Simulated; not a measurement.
# Ag8Se4, PBE: a self-consistent calculation at fixed positions

Program: an electronic-structure code (development build), plane waves with its own PAW datasets. The cell is strained, with displaced atoms. It was generated, and needn't be a real material.

## Input

Lengths are in Å, energies in eV and positions fractional. Keys for the starting density, mixing and convergence are left out.

```yaml
crystal:
  lattice:
    - [4.301539, -0.08352, -0.026186]
    - [-0.136185, 7.136616, -0.016834]
    - [-0.04695, -0.018511, 7.741468]
  atoms:
    - { symbol: Ag, position: [0.808471, 0.109337, 0.447994] }
    - { symbol: Ag, position: [0.667696, 0.841054, 0.94965] }
    - { symbol: Ag, position: [0.319322, 0.372426, 0.524863] }
    - { symbol: Ag, position: [0.181556, 0.612252, 0.032869] }
    - { symbol: Ag, position: [0.395336, 0.778275, 0.367555] }
    - { symbol: Ag, position: [0.000147, 0.237505, 0.904883] }
    - { symbol: Ag, position: [0.043334, 0.756191, 0.614952] }
    - { symbol: Ag, position: [0.466447, 0.304458, 0.103412] }
    - { symbol: Se, position: [0.125474, 0.979594, 0.107744] }
    - { symbol: Se, position: [0.388733, 0.993237, 0.648023] }
    - { symbol: Se, position: [0.58809, 0.458138, 0.851699] }
    - { symbol: Se, position: [0.894767, 0.484101, 0.303373] }
kpoints:
  mp_grid: { grid: [4, 3, 3], shift: [0.0, 0.5, 0.5] }
magnetization:
  spin_polarized: false
scf:
  occupations: { method: fermi_dirac }
  lower_state_search: "off"
hamiltonian:
  pseudopotentials: { kind: paw }
  xc: pbe
basis:
  ecutwfc: 420
```

## Result

- Free energy: -82598.4866 eV per cell, -6883.2072 eV per atom (its zero depends on the PAW datasets)
- Energy extrapolated to zero smearing: -82598.4779 eV per cell
- Valence electrons: 216
- k-points at the start of the run: 19
- Spin: not polarised

Electrons near each atom are the smooth valence density's integral over a sphere (radii in Å: Ag 1.40, Se 1.40). The spheres may overlap, only waves up to 11 Å⁻¹ are summed, and the values aren't ionic charges.

| Atom | Electrons |
|---|---|
| Ag 1 | 18.01 |
| Ag 2 | 18.09 |
| Ag 3 | 17.98 |
| Ag 4 | 18.25 |
| Ag 5 | 18.09 |
| Ag 6 | 18.23 |
| Ag 7 | 18.25 |
| Ag 8 | 18.35 |
| Se 9 | 15.16 |
| Se 10 | 15.28 |
| Se 11 | 15.30 |
| Se 12 | 15.00 |

Long-wave Fourier components of the smooth valence density, as the integral over the cell of the density times exp(-iG·r), in electrons:

| h k l | d, Å | Re | Im |
|---|---|---|---|
| 0 0 1 | 7.741 | 10.1 | -2.70 |
| 0 1 0 | 7.133 | -2.75 | 0.37 |
| 0 1 -1 | 5.259 | -10.9 | -11.2 |
| 0 1 1 | 5.232 | -11.7 | 1.95 |
| 1 0 0 | 4.299 | -0.78 | -19.7 |
| 0 0 2 | 3.870 | 46.4 | 2.35 |
| 1 0 -1 | 3.778 | 4.33 | 7.45 |
| 1 -1 0 | 3.746 | -6.85 | 2.35 |
| 1 0 1 | 3.739 | -2.03 | 2.63 |
| 1 1 0 | 3.621 | 14.3 | 8.09 |
| 0 2 0 | 3.566 | -7.48 | 24.4 |
| 0 1 -2 | 3.409 | 1.34 | 10.5 |
| 0 1 2 | 3.395 | 11.3 | -20.3 |
| 1 -1 -1 | 3.383 | 17.5 | -13.2 |

This state isn't known to be the ground state.
